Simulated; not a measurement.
# F8Na2Au2, r2SCAN: a self-consistent calculation at fixed positions

Program: an electronic-structure code (development build), plane waves with its own PAW datasets. The cell is disordered. It was generated, and needn't be a real material.

## Input

Lengths are in Å, energies in eV and positions fractional. Keys for the starting density, mixing and convergence are left out.

```yaml
crystal:
  lattice:
    - [5.623174, -0.153292, 0.377431]
    - [-0.34793, 5.989608, -0.281174]
    - [-0.736974, 0.347753, 5.212832]
  atoms:
    - { symbol: F, position: [0.570703, 0.819365, 0.301003] }
    - { symbol: F, position: [0.513964, 0.880529, 0.628937] }
    - { symbol: F, position: [0.655792, 0.17474, 0.507815] }
    - { symbol: F, position: [0.185922, 0.676636, 0.119005] }
    - { symbol: F, position: [0.895494, 0.562774, 0.23577] }
    - { symbol: F, position: [0.718083, 0.534874, 0.816931] }
    - { symbol: F, position: [0.504242, 0.616277, 0.042412] }
    - { symbol: F, position: [0.264115, 0.876242, 0.379482] }
    - { symbol: Na, position: [0.978052, 0.90557, 0.747657] }
    - { symbol: Na, position: [0.510441, 0.162498, 0.988242] }
    - { symbol: Au, position: [0.350499, 0.508616, 0.550982] }
    - { symbol: Au, position: [0.031242, 0.193089, 0.245844] }
kpoints:
  mp_grid: { grid: [3, 3, 4], shift: [0.0, 0.5, 0.0] }
magnetization:
  spin_polarized: false
scf:
  occupations: { method: fermi_dirac }
  lower_state_search: "off"
hamiltonian:
  pseudopotentials: { kind: paw }
  xc: r2scan
basis:
  ecutwfc: 500
```

## Result

- Free energy: -35762.2326 eV per cell, -2980.1860 eV per atom (its zero depends on the PAW datasets)
- Energy extrapolated to zero smearing: -35762.0531 eV per cell
- Valence electrons: 112
- k-points at the start of the run: 19
- Spin: not polarised

Electrons near each atom are the smooth valence density's integral over a sphere (radii in Å: F 0.96, Na 1.40, Au 1.40). The spheres may overlap, only waves up to 11 Å⁻¹ are summed, and the values aren't ionic charges.

| Atom | Electrons |
|---|---|
| F 1 | 6.53 |
| F 2 | 6.59 |
| F 3 | 6.60 |
| F 4 | 6.53 |
| F 5 | 6.52 |
| F 6 | 6.56 |
| F 7 | 6.47 |
| F 8 | 6.60 |
| Na 9 | 8.13 |
| Na 10 | 8.15 |
| Au 11 | 17.46 |
| Au 12 | 17.50 |

Long-wave Fourier components of the smooth valence density, as the integral over the cell of the density times exp(-iG·r), in electrons:

| h k l | d, Å | Re | Im |
|---|---|---|---|
| 0 1 0 | 5.982 | -5.08 | 6.46 |
| 1 0 0 | 5.601 | -10.5 | -7.58 |
| 0 0 1 | 5.260 | -10.7 | -14.7 |
| 1 -1 0 | 4.277 | 1.05 | 14.6 |
| 0 1 1 | 3.992 | -7.76 | -2.89 |
| 1 0 -1 | 3.982 | 14.6 | 23.0 |
| 1 1 0 | 3.923 | 12.7 | -5.67 |
| 0 1 -1 | 3.909 | 4.03 | 1.20 |
| 1 0 1 | 3.702 | -1.70 | -6.40 |
| 1 -1 -1 | 3.439 | -10.3 | -24.6 |
| 1 -1 1 | 3.209 | 13.0 | -6.44 |
| 1 1 -1 | 3.202 | 13.1 | -10.5 |
| 1 1 1 | 3.090 | -23.6 | 1.01 |
| 0 2 0 | 2.991 | 2.13 | -13.8 |

This state isn't known to be the ground state.
